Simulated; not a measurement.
# Ba2Zn2P2As2, r2SCAN: a self-consistent calculation at fixed positions

Program: an electronic-structure code (development build), plane waves with its own PAW datasets. The cell is a known structure type with other elements put in, then strained and with its atoms displaced. It was generated, and needn't be a real material.

## Input

Lengths are in Å, energies in eV and positions fractional. Keys for the starting density, mixing and convergence are left out.

```yaml
crystal:
  lattice:
    - [4.33459, 0.117862, -0.050181]
    - [0.117862, 4.206213, 0.031616]
    - [-0.114183, 0.07194, 9.86186]
  atoms:
    - { symbol: Ba, position: [0.250394, 0.262477, 0.325948] }
    - { symbol: Ba, position: [0.754034, 0.744723, 0.66656] }
    - { symbol: Zn, position: [0.248365, 0.758894, 0.001999] }
    - { symbol: Zn, position: [0.755373, 0.25412, 0.99858] }
    - { symbol: P, position: [0.747837, 0.75616, 0.151548] }
    - { symbol: P, position: [0.255143, 0.238062, 0.851651] }
    - { symbol: As, position: [0.244707, 0.722021, 0.510127] }
    - { symbol: As, position: [0.745692, 0.236913, 0.499311] }
kpoints:
  mp_grid: { grid: [4, 4, 2], shift: [0.0, 0.5, 0.5] }
magnetization:
  spin_polarized: false
scf:
  occupations: { method: cold, width: 0.0167 }
  lower_state_search: "off"
hamiltonian:
  pseudopotentials: { kind: paw }
  xc: r2scan
basis:
  ecutwfc: 500
```

## Result

- Free energy: -29827.8557 eV per cell, -3728.4820 eV per atom (its zero depends on the PAW datasets)
- Energy extrapolated to zero smearing: -29827.8558 eV per cell
- Valence electrons: 84
- k-points at the start of the run: 16
- Spin: not polarised

Electrons near each atom are the smooth valence density's integral over a sphere (radii in Å: Ba 1.40, Zn 1.40, P 1.39, As 1.40). The spheres may overlap, only waves up to 11 Å⁻¹ are summed, and the values aren't ionic charges.

| Atom | Electrons |
|---|---|
| Ba 1 | 7.62 |
| Ba 2 | 7.71 |
| Zn 3 | 11.16 |
| Zn 4 | 11.14 |
| P 5 | 4.40 |
| P 6 | 4.39 |
| As 7 | 14.31 |
| As 8 | 14.32 |

Long-wave Fourier components of the smooth valence density, as its integral over the cell times exp(-iG·r), in electrons:

| h k l | d, Å | Re | Im |
|---|---|---|---|
| 0 0 1 | 9.859 | -8.86 | 0.56 |
| 0 0 2 | 4.929 | 36.8 | -1.87 |
| 1 0 0 | 4.329 | 0.49 | 0.04 |
| 0 1 0 | 4.201 | -1.09 | -0.13 |
| 1 0 -1 | 3.999 | 4.05 | -0.43 |
| 1 0 1 | 3.929 | -3.54 | -0.20 |
| 0 1 1 | 3.887 | -3.08 | 0.04 |
| 0 1 -1 | 3.843 | 6.65 | -0.24 |
| 1 0 -2 | 3.292 | -8.66 | 0.50 |
| 0 0 3 | 3.286 | 0.55 | 2.47 |
| 0 1 2 | 3.223 | 11.7 | 0.15 |
| 1 0 2 | 3.215 | 9.07 | 0.12 |
| 0 1 -2 | 3.173 | -12.5 | -0.16 |
| 1 1 0 | 3.102 | 26.4 | 2.58 |

This state isn't known to be the ground state.
